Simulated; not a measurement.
# CaAu2Ge2, revPBE: a self-consistent calculation at fixed positions

Program: an electronic-structure code (development build), plane waves with its own PAW datasets. The cell is strained, with displaced atoms. It was generated, and needn't be a real material.

## Input

Lengths are in Å, energies in eV and positions fractional. Keys for the starting density, mixing and convergence are left out.

```yaml
crystal:
  lattice:
    - [-0.000784, 4.456287, -0.000198]
    - [4.452129, -0.000784, 4.8e-05]
    - [2.225618, 2.22798, -5.142829]
  atoms:
    - { symbol: Ca, position: [0.965711, 0.979445, 0.043386] }
    - { symbol: Au, position: [0.772404, 0.212851, 0.463013] }
    - { symbol: Au, position: [0.307235, 0.767693, 0.514055] }
    - { symbol: Ge, position: [0.305042, 0.381533, 0.266219] }
    - { symbol: Ge, position: [0.640391, 0.63932, 0.748692] }
kpoints:
  mp_grid: { grid: [5, 5, 4], shift: [0.5, 0.0, 0.0] }
magnetization:
  spin_polarized: false
scf:
  occupations: { method: fermi_dirac }
  lower_state_search: "off"
hamiltonian:
  pseudopotentials: { kind: paw }
  xc: revpbe
basis:
  ecutwfc: 420
```

## Result

- Free energy: -36737.6392 eV per cell, -7347.5278 eV per atom (its zero depends on the PAW datasets)
- Energy extrapolated to zero smearing: -36737.6093 eV per cell
- Valence electrons: 76
- k-points at the start of the run: 51
- Spin: not polarised

Electrons near each atom are the smooth valence density's integral over a sphere (radii in Å: Ca 1.40, Au 1.40, Ge 1.40). The spheres may overlap, only waves up to 11 Å⁻¹ are summed, and the values aren't ionic charges.

| Atom | Electrons |
|---|---|
| Ca 1 | 8.40 |
| Au 2 | 18.21 |
| Au 3 | 18.08 |
| Ge 4 | 13.36 |
| Ge 5 | 13.19 |

Long-wave Fourier components of the smooth valence density, as its integral over the cell times exp(-iG·r), in electrons:

| h k l | d, Å | Re | Im |
|---|---|---|---|
| 0 0 1 | 5.143 | -25.2 | -4.33 |
| 1 0 1 | 4.089 | -4.18 | -4.09 |
| 1 0 0 | 4.089 | -7.21 | 0.40 |
| 0 1 0 | 4.086 | -3.64 | 2.22 |
| 0 1 1 | 4.086 | -17.8 | -0.56 |
| 1 -1 0 | 3.150 | 1.28 | 12.6 |
| 1 1 1 | 3.149 | 3.10 | 4.16 |
| 1 0 2 | 2.717 | 6.59 | 0.10 |
| 1 0 -1 | 2.717 | 19.3 | 6.29 |
| 0 1 -1 | 2.716 | 18.2 | 1.77 |
| 0 1 2 | 2.716 | 28.2 | -2.21 |
| 1 -1 1 | 2.686 | 28.6 | -5.33 |
| 1 -1 -1 | 2.686 | 18.6 | -7.44 |
| 1 1 2 | 2.686 | 25.5 | -1.80 |

This state isn't known to be the ground state.
